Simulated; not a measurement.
# YN, PBE: a self-consistent calculation at fixed positions

Program: an electronic-structure code (development build), plane waves with its own PAW datasets. The cell matches entry 1538753 of the Crystallography Open Database, at 0.974 times its volume per atom.

## Input

Lengths are in Å, energies in eV and positions fractional. Keys for the starting density, mixing and convergence are left out.

```yaml
crystal:
  lattice:
    - [0.0, 2.424916, 2.424916]
    - [2.424916, 0.0, 2.424916]
    - [2.424916, 2.424916, 0.0]
  atoms:
    - { symbol: "Y", position: [0.0, 0.0, 0.0] }
    - { symbol: "N", position: [0.5, 0.5, 0.5] }
kpoints:
  mp_grid: { grid: [6, 6, 6], shift: [0.0, 0.0, 0.0] }
magnetization:
  spin_polarized: false
scf:
  occupations: { method: fermi_dirac }
  lower_state_search: "off"
hamiltonian:
  pseudopotentials: { kind: paw }
  xc: pbe
basis:
  ecutwfc: 420
```

## Result

- Free energy: -4236.0557 eV per cell, -2118.0279 eV per atom (its zero depends on the PAW datasets)
- Energy extrapolated to zero smearing: -4236.0534 eV per cell
- Valence electrons: 16
- k-points at the start of the run: 16
- Spin: not polarised

Electrons near each atom are the smooth valence density's integral over a sphere (radii in Å: Y 1.40, N 1.02). The spheres may overlap, only waves up to 11 Å⁻¹ are summed, and the values aren't ionic charges.

| Atom | Electrons |
|---|---|
| Y 1 | 9.09 |
| N 2 | 4.86 |

Long-wave Fourier components of the smooth valence density, as its integral over the cell times exp(-iG·r), in electrons:

| h k l | d, Å | Re | Im |
|---|---|---|---|
| 0 0 1 | 2.800 | 1.57 | 0.00 |
| 0 1 0 | 2.800 | 1.57 | 0.00 |
| 1 0 0 | 2.800 | 1.57 | 0.00 |
| 1 1 1 | 2.800 | 1.57 | 0.00 |
| 0 1 1 | 2.425 | 6.86 | 0.00 |
| 1 0 1 | 2.425 | 6.86 | 0.00 |
| 1 1 0 | 2.425 | 6.86 | 0.00 |
| 1 2 1 | 1.715 | 3.38 | 0.00 |
| 2 1 1 | 1.715 | 3.38 | 0.00 |
| 0 1 -1 | 1.715 | 3.38 | 0.00 |
| 1 0 -1 | 1.715 | 3.38 | 0.00 |
| 1 1 2 | 1.715 | 3.38 | 0.00 |
| 1 -1 0 | 1.715 | 3.38 | 0.00 |
| 0 1 2 | 1.462 | 0.24 | 0.00 |

This state isn't known to be the ground state.
